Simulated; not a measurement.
# US2, r2SCAN: a self-consistent calculation at fixed positions

Program: an electronic-structure code (development build), plane waves with its own PAW datasets. The cell is a known structure type with other elements put in, at an estimated volume. It was generated, and needn't be a real material.

## Input

Lengths are in Å, energies in eV and positions fractional. Keys for the starting density, mixing and convergence are left out.

```yaml
crystal:
  lattice:
    - [3.110152, 1.803148, 0.0]
    - [3.110152, -1.803148, 0.0]
    - [1.14698, 0.0, -12.387621]
  atoms:
    - { symbol: U, position: [0.0, 0.0, 0.0] }
    - { symbol: S, position: [0.6888, 0.6888, 0.8779] }
    - { symbol: S, position: [0.3112, 0.3112, 0.1221] }
kpoints:
  mp_grid: { grid: [6, 6, 2], shift: [0.0, 0.0, 0.0] }
magnetization:
  spin_polarized: false
scf:
  occupations: { method: fermi_dirac }
  lower_state_search: "off"
hamiltonian:
  pseudopotentials: { kind: paw }
  xc: r2scan
basis:
  ecutwfc: 500
```

## Result

- Free energy: -15914.3582 eV per cell, -5304.7861 eV per atom (its zero depends on the PAW datasets)
- Energy extrapolated to zero smearing: -15914.2780 eV per cell
- Valence electrons: 26
- k-points at the start of the run: 26
- Spin: not polarised

Electrons near each atom are the smooth valence density's integral over a sphere (radii in Å: U 1.40, S 1.32). The spheres may overlap, only waves up to 11 Å⁻¹ are summed, and the values aren't ionic charges.

| Atom | Electrons |
|---|---|
| U 1 | 11.14 |
| S 2 | 5.58 |
| S 3 | 5.58 |

Long-wave Fourier components of the smooth valence density, as the integral over the cell of the density times exp(-iG·r), in electrons:

| h k l | d, Å | Re | Im |
|---|---|---|---|
| 0 0 1 | 12.388 | 21.3 | 0.00 |
| 0 0 2 | 6.194 | 11.3 | 0.00 |
| 0 0 3 | 4.129 | 3.10 | 0.00 |
| 0 1 0 | 3.116 | 3.58 | 0.00 |
| 1 0 0 | 3.116 | 3.58 | 0.00 |
| 1 1 0 | 3.097 | 1.67 | 0.00 |
| 0 0 4 | 3.097 | 0.24 | 0.00 |
| 1 1 1 | 3.072 | 5.34 | 0.00 |
| 0 1 1 | 3.056 | 0.58 | 0.00 |
| 1 0 1 | 3.056 | 0.58 | 0.00 |
| 0 1 -1 | 2.990 | 7.24 | 0.00 |
| 1 0 -1 | 2.990 | 7.24 | 0.00 |
| 1 1 -1 | 2.941 | 0.11 | 0.00 |
| 1 1 2 | 2.878 | 8.23 | 0.00 |

This state isn't known to be the ground state.
